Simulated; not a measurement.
# AuFe2, PBE: a self-consistent calculation at fixed positions

Program: an electronic-structure code (development build), plane waves with its own PAW datasets. The cell is a known structure type with other elements put in, at an estimated volume. It was generated, and needn't be a real material.

## Input

Lengths are in Å, energies in eV and positions fractional. Keys for the starting density, mixing and convergence are left out.

```yaml
crystal:
  lattice:
    - [2.009579, 3.480689, 0.0]
    - [-2.009579, 3.480689, 0.0]
    - [0.0, 0.0, 2.826931]
  atoms:
    - { symbol: Au, position: [0.0, 0.0, 0.0] }
    - { symbol: Fe, position: [0.3333, 0.3334, 0.5] }
    - { symbol: Fe, position: [0.6666, 0.6667, 0.5] }
kpoints:
  mp_grid: { grid: [5, 5, 6], shift: [0.0, 0.0, 0.0] }
magnetization:
  spin_polarized: false
scf:
  occupations: { method: fermi_dirac }
  lower_state_search: "off"
hamiltonian:
  pseudopotentials: { kind: paw }
  xc: pbe
basis:
  ecutwfc: 420
```

## Result

- Free energy: -22108.6743 eV per cell, -7369.5581 eV per atom (its zero depends on the PAW datasets)
- Energy extrapolated to zero smearing: -22108.5566 eV per cell
- Valence electrons: 51
- k-points at the start of the run: 36
- Spin: not polarised

Electrons near each atom are the smooth valence density's integral over a sphere (radii in Å: Au 1.40, Fe 1.40). The spheres may overlap, only waves up to 11 Å⁻¹ are summed, and the values aren't ionic charges.

| Atom | Electrons |
|---|---|
| Au 1 | 18.11 |
| Fe 2 | 15.94 |
| Fe 3 | 15.94 |

Long-wave Fourier components of the smooth valence density, as its integral over the cell times exp(-iG·r), in electrons:

| h k l | d, Å | Re | Im |
|---|---|---|---|
| 0 1 0 | 3.481 | 0.77 | 0.00 |
| 1 0 0 | 3.481 | 0.77 | 0.00 |
| 1 1 0 | 3.481 | 0.78 | 0.00 |
| 0 0 1 | 2.827 | -11.0 | 0.00 |
| 0 1 1 | 2.194 | 17.3 | 0.00 |
| 0 1 -1 | 2.194 | 17.3 | 0.00 |
| 1 0 1 | 2.194 | 17.3 | 0.00 |
| 1 0 -1 | 2.194 | 17.3 | 0.00 |
| 1 1 1 | 2.194 | 17.3 | 0.00 |
| 1 1 -1 | 2.194 | 17.3 | 0.00 |
| 1 -1 0 | 2.010 | 23.8 | 0.01 |
| 1 2 0 | 2.010 | 23.8 | -0.01 |
| 2 1 0 | 2.010 | 23.8 | 0.01 |
| 0 2 0 | 1.740 | -1.70 | 0.00 |

This state isn't known to be the ground state.
